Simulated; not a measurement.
# Pb2Sb2C4Cl2, PBE: a self-consistent calculation at fixed positions

Program: an electronic-structure code (development build), plane waves with its own PAW datasets. The cell is a known structure type with other elements put in, at an estimated volume. It was generated, and needn't be a real material.

## Input

Lengths are in Å, energies in eV and positions fractional. Keys for the starting density, mixing and convergence are left out.

```yaml
crystal:
  lattice:
    - [5.622431, 0.0, 0.0]
    - [2.811216, -6.143733, 0.0]
    - [0.0, 0.0, -5.466894]
  atoms:
    - { symbol: Pb, position: [0.3812, 0.2376, 0.75] }
    - { symbol: Pb, position: [0.6188, 0.7624, 0.25] }
    - { symbol: Sb, position: [0.0795, 0.841, 0.75] }
    - { symbol: Sb, position: [0.9205, 0.159, 0.25] }
    - { symbol: C, position: [0.2183, 0.0, 0.0] }
    - { symbol: C, position: [0.7817, 0.0, 0.5] }
    - { symbol: C, position: [0.7817, 0.0, 0.0] }
    - { symbol: C, position: [0.2183, 0.0, 0.5] }
    - { symbol: Cl, position: [0.7458, 0.5084, 0.75] }
    - { symbol: Cl, position: [0.2542, 0.4916, 0.25] }
kpoints:
  mp_grid: { grid: [4, 3, 4], shift: [0.5, 0.0, 0.0] }
magnetization:
  spin_polarized: false
scf:
  occupations: { method: fermi_dirac }
  lower_state_search: "off"
hamiltonian:
  pseudopotentials: { kind: paw }
  xc: pbe
total_charge: 1
basis:
  ecutwfc: 420
```

## Result

- Free energy: -39939.9237 eV per cell, -3993.9924 eV per atom (its zero depends on the PAW datasets)
- Energy extrapolated to zero smearing: -39939.8308 eV per cell
- Valence electrons: 87
- k-points at the start of the run: 18
- Spin: not polarised

Electrons near each atom are the smooth valence density's integral over a sphere (radii in Å: Pb 1.40, Sb 1.40, C 1.06, Cl 1.28). The spheres may overlap, only waves up to 11 Å⁻¹ are summed, and the values aren't ionic charges.

| Atom | Electrons |
|---|---|
| Pb 1 | 11.81 |
| Pb 2 | 11.81 |
| Sb 3 | 13.53 |
| Sb 4 | 13.53 |
| C 5 | 3.61 |
| C 6 | 3.61 |
| C 7 | 3.61 |
| C 8 | 3.61 |
| Cl 9 | 6.10 |
| Cl 10 | 6.10 |

Long-wave Fourier components of the smooth valence density, as its integral over the cell times exp(-iG·r), in electrons:

| h k l | d, Å | Re | Im |
|---|---|---|---|
| 0 1 0 | 6.144 | 17.7 | 0.00 |
| 1 0 0 | 5.113 | 7.51 | 0.00 |
| 1 1 0 | 5.113 | 7.51 | 0.00 |
| 0 1 1 | 4.084 | 0.37 | 0.00 |
| 0 1 -1 | 4.084 | -0.37 | 0.00 |
| 1 0 1 | 3.734 | 13.0 | 0.00 |
| 1 0 -1 | 3.734 | -13.0 | 0.00 |
| 1 1 1 | 3.734 | -13.0 | 0.00 |
| 1 1 -1 | 3.734 | 13.0 | 0.00 |
| 1 2 0 | 3.311 | 14.1 | 0.00 |
| 1 -1 0 | 3.311 | 14.1 | 0.00 |
| 0 2 0 | 3.072 | -5.86 | 0.00 |
| 1 2 1 | 2.832 | -34.2 | 0.00 |
| 1 2 -1 | 2.832 | 34.2 | 0.00 |

This state isn't known to be the ground state.
